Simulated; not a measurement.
# SeH3, PBE: a self-consistent calculation at fixed positions

Program: an electronic-structure code (development build), plane waves with its own PAW datasets. The system is an isolated atom, molecule or cluster in a periodic box.

## Input

Lengths are in Å, energies in eV and positions fractional. Keys for the starting density, mixing and convergence are left out.

```yaml
crystal:
  lattice:
    - [13.780025, 0.0, 0.0]
    - [0.0, 13.000891, 0.0]
    - [0.0, 0.0, 12.965866]
  atoms:
    - { symbol: Se, position: [0.500554693, 0.514719254, 0.458773999] }
    - { symbol: H, position: [0.411161515, 0.447660523, 0.436979371] }
    - { symbol: H, position: [0.588838485, 0.435802135, 0.469900314] }
    - { symbol: H, position: [0.478063856, 0.564197865, 0.563020629] }
kpoints:
  mp_grid: { grid: [1, 1, 1], shift: [0.0, 0.0, 0.0] }
magnetization:
  spin_polarized: false
scf:
  occupations: { method: gaussian, width: 0.0154 }
  lower_state_search: "off"
hamiltonian:
  pseudopotentials: { kind: paw }
  xc: pbe
total_charge: 1
basis:
  ecutwfc: 420
```

## Result

- Free energy: -5509.4275 eV per cell, -1377.3569 eV per atom (its zero depends on the PAW datasets)
- Energy extrapolated to zero smearing: -5509.4275 eV per cell
- Valence electrons: 18
- k-points at the start of the run: 1
- Spin: not polarised

Electrons near each atom are the smooth valence density's integral over a sphere (radii in Å: Se 1.40, H 0.66). The spheres may overlap, only waves up to 11 Å⁻¹ are summed, and the values aren't ionic charges.

| Atom | Electrons |
|---|---|
| Se 1 | 15.16 |
| H 2 | 0.61 |
| H 3 | 0.57 |
| H 4 | 0.62 |

Long-wave Fourier components of the smooth valence density, as its integral over the cell times exp(-iG·r), in electrons:

| h k l | d, Å | Re | Im |
|---|---|---|---|
| 1 0 0 | 13.780 | -17.4 | -0.06 |
| 0 1 0 | 13.001 | -17.4 | 1.15 |
| 0 0 1 | 12.966 | -17.0 | -4.04 |
| 1 1 0 | 9.457 | 16.9 | -1.13 |
| 1 -1 0 | 9.457 | 16.8 | 1.26 |
| 1 0 1 | 9.443 | 16.4 | 3.95 |
| 1 0 -1 | 9.443 | 16.4 | -3.87 |
| 0 1 1 | 9.181 | 16.5 | 2.86 |
| 0 1 -1 | 9.181 | 16.3 | -5.00 |
| 1 1 1 | 7.640 | -16.1 | -2.69 |
| 1 1 -1 | 7.640 | -15.8 | 4.85 |
| 1 -1 1 | 7.640 | -15.7 | -5.00 |
| 1 -1 -1 | 7.640 | -16.0 | 2.68 |
| 2 0 0 | 6.890 | 15.9 | 0.12 |

This state isn't known to be the ground state.
